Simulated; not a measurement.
# La2H, a composed functional: a self-consistent calculation at fixed positions

Program: an electronic-structure code (development build), plane waves with its own PAW datasets. The cell is a known structure type with other elements put in, then strained and with its atoms displaced. It was generated, and needn't be a real material.

## Input

Lengths are in Å, energies in eV and positions fractional. Keys for the starting density, mixing and convergence are left out.

```yaml
crystal:
  lattice:
    - [2.928681, 1.972341, -0.031014]
    - [2.925422, -1.967496, -0.034295]
    - [0.626097, -0.004391, -5.820121]
  atoms:
    - { symbol: La, position: [0.013248, 0.974624, 0.987967] }
    - { symbol: La, position: [0.480784, 0.501761, 0.517122] }
    - { symbol: H, position: [0.715782, 0.754822, 0.762188] }
kpoints:
  mp_grid: { grid: [6, 6, 3], shift: [0.5, 0.5, 0.5] }
magnetization:
  spin_polarized: false
scf:
  occupations: { method: fermi_dirac, width: 0.0935 }
  lower_state_search: "off"
hamiltonian:
  pseudopotentials: { kind: paw }
  xc: { exchange: r2scan, correlation: pbesol }
basis:
  ecutwfc: 500
```

## Result

- Free energy: -12565.9992 eV per cell, -4188.6664 eV per atom (its zero depends on the PAW datasets)
- Energy extrapolated to zero smearing: -12565.9590 eV per cell
- Valence electrons: 23
- k-points at the start of the run: 54
- Spin: not polarised

Electrons near each atom are the smooth valence density's integral over a sphere (radii in Å: La 1.40, H 0.66). The spheres may overlap, only waves up to 11 Å⁻¹ are summed, and the values aren't ionic charges.

| Atom | Electrons |
|---|---|
| La 1 | 8.38 |
| La 2 | 8.38 |
| H 3 | 0.72 |

Long-wave Fourier components of the smooth valence density, as its integral over the cell times exp(-iG·r), in electrons:

| h k l | d, Å | Re | Im |
|---|---|---|---|
| 0 0 1 | 5.813 | 0.09 | 2.42 |
| 1 0 0 | 3.264 | -0.14 | -0.20 |
| 0 1 0 | 3.259 | -0.04 | 1.51 |
| 1 0 1 | 2.928 | 6.87 | -0.10 |
| 0 1 1 | 2.928 | 6.67 | 0.53 |
| 1 1 0 | 2.907 | 6.75 | 0.55 |
| 0 0 2 | 2.906 | 6.56 | -0.11 |
| 1 0 -1 | 2.771 | 7.31 | 0.46 |
| 0 1 -1 | 2.764 | 7.42 | 0.63 |
| 1 1 1 | 2.732 | 0.04 | -0.13 |
| 1 1 -1 | 2.485 | -0.10 | 0.05 |
| 0 1 2 | 2.246 | -0.16 | 0.53 |
| 1 0 2 | 2.244 | 0.04 | -0.27 |
| 1 1 2 | 2.188 | 4.37 | 0.25 |

This state isn't known to be the ground state.
